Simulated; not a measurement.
# Na2Se4As2K4, a composed functional: a self-consistent calculation at fixed positions

Program: an electronic-structure code (development build), plane waves with its own PAW datasets. The cell is a known structure type with other elements put in, at an estimated volume, with no exact symmetry. It was generated, and needn't be a real material.

## Input

Lengths are in Å, energies in eV and positions fractional. Keys for the starting density, mixing and convergence are left out.

```yaml
crystal:
  lattice:
    - [-0.06487425, -0.2580651, 7.12548098]
    - [6.76256418, 0.09951305, -0.06475949]
    - [3.52606403, 8.11031092, -3.88594743]
  atoms:
    - { symbol: Na, position: [0.221504, 0.018518, 0.953189] }
    - { symbol: Na, position: [0.75267, 0.957486, 0.012038] }
    - { symbol: Se, position: [0.601652, 0.613989, 0.218198] }
    - { symbol: Se, position: [0.33071, 0.391807, 0.755717] }
    - { symbol: Se, position: [0.905904, 0.835957, 0.808557] }
    - { symbol: Se, position: [0.058508, 0.20729, 0.188547] }
    - { symbol: As, position: [0.71122, 0.5347, 0.975236] }
    - { symbol: As, position: [0.215664, 0.479249, 0.008495] }
    - { symbol: K, position: [0.834129, 0.409109, 0.663655] }
    - { symbol: K, position: [0.19078, 0.600841, 0.354037] }
    - { symbol: K, position: [0.687562, 0.071184, 0.308216] }
    - { symbol: K, position: [0.335857, 0.913804, 0.643247] }
kpoints:
  mp_grid: { grid: [3, 3, 3], shift: [0.5, 0.0, 0.0] }
magnetization:
  spin_polarized: false
scf:
  occupations: { method: gaussian, width: 0.0134 }
  lower_state_search: "off"
hamiltonian:
  pseudopotentials: { kind: paw }
  xc:
    exchange: { pbe: { weight: 1.0, kappa: 0.731, mu: 0.1309 } }
    correlation: pbesol
basis:
  ecutwfc: 420
```

## Result

- Free energy: -40374.1136 eV per cell, -3364.5095 eV per atom (its zero depends on the PAW datasets)
- Energy extrapolated to zero smearing: -40374.1128 eV per cell
- Valence electrons: 148
- k-points at the start of the run: 14
- Spin: not polarised

Electrons near each atom are the smooth valence density's integral over a sphere (radii in Å: Na 1.40, Se 1.40, As 1.40, K 1.40). The spheres may overlap, only waves up to 11 Å⁻¹ are summed, and the values aren't ionic charges.

| Atom | Electrons |
|---|---|
| Na 1 | 8.33 |
| Na 2 | 8.27 |
| Se 3 | 14.84 |
| Se 4 | 14.88 |
| Se 5 | 14.92 |
| Se 6 | 14.90 |
| As 7 | 13.67 |
| As 8 | 13.71 |
| K 9 | 7.83 |
| K 10 | 7.83 |
| K 11 | 7.81 |
| K 12 | 7.83 |

Long-wave Fourier components of the smooth valence density, as its integral over the cell times exp(-iG·r), in electrons:

| h k l | d, Å | Re | Im |
|---|---|---|---|
| 0 0 1 | 7.913 | 42.1 | 2.96 |
| 1 0 -1 | 6.669 | -1.72 | 1.32 |
| 1 0 0 | 6.317 | 7.83 | -1.17 |
| 0 1 1 | 6.280 | -13.9 | 2.71 |
| 0 1 0 | 6.155 | -20.8 | 2.19 |
| 1 -1 -1 | 4.942 | 2.84 | -0.27 |
| 1 1 0 | 4.858 | -4.52 | -1.06 |
| 1 0 -2 | 4.392 | 3.45 | -4.27 |
| 1 -1 -2 | 4.331 | -30.8 | -11.7 |
| 0 1 2 | 4.216 | -13.6 | 9.26 |
| 1 1 -1 | 4.195 | 16.4 | 3.71 |
| 0 1 -1 | 4.104 | -2.29 | -0.06 |
| 1 0 1 | 4.097 | 15.4 | 7.42 |
| 1 1 1 | 4.087 | -29.3 | -6.74 |

This state isn't known to be the ground state.
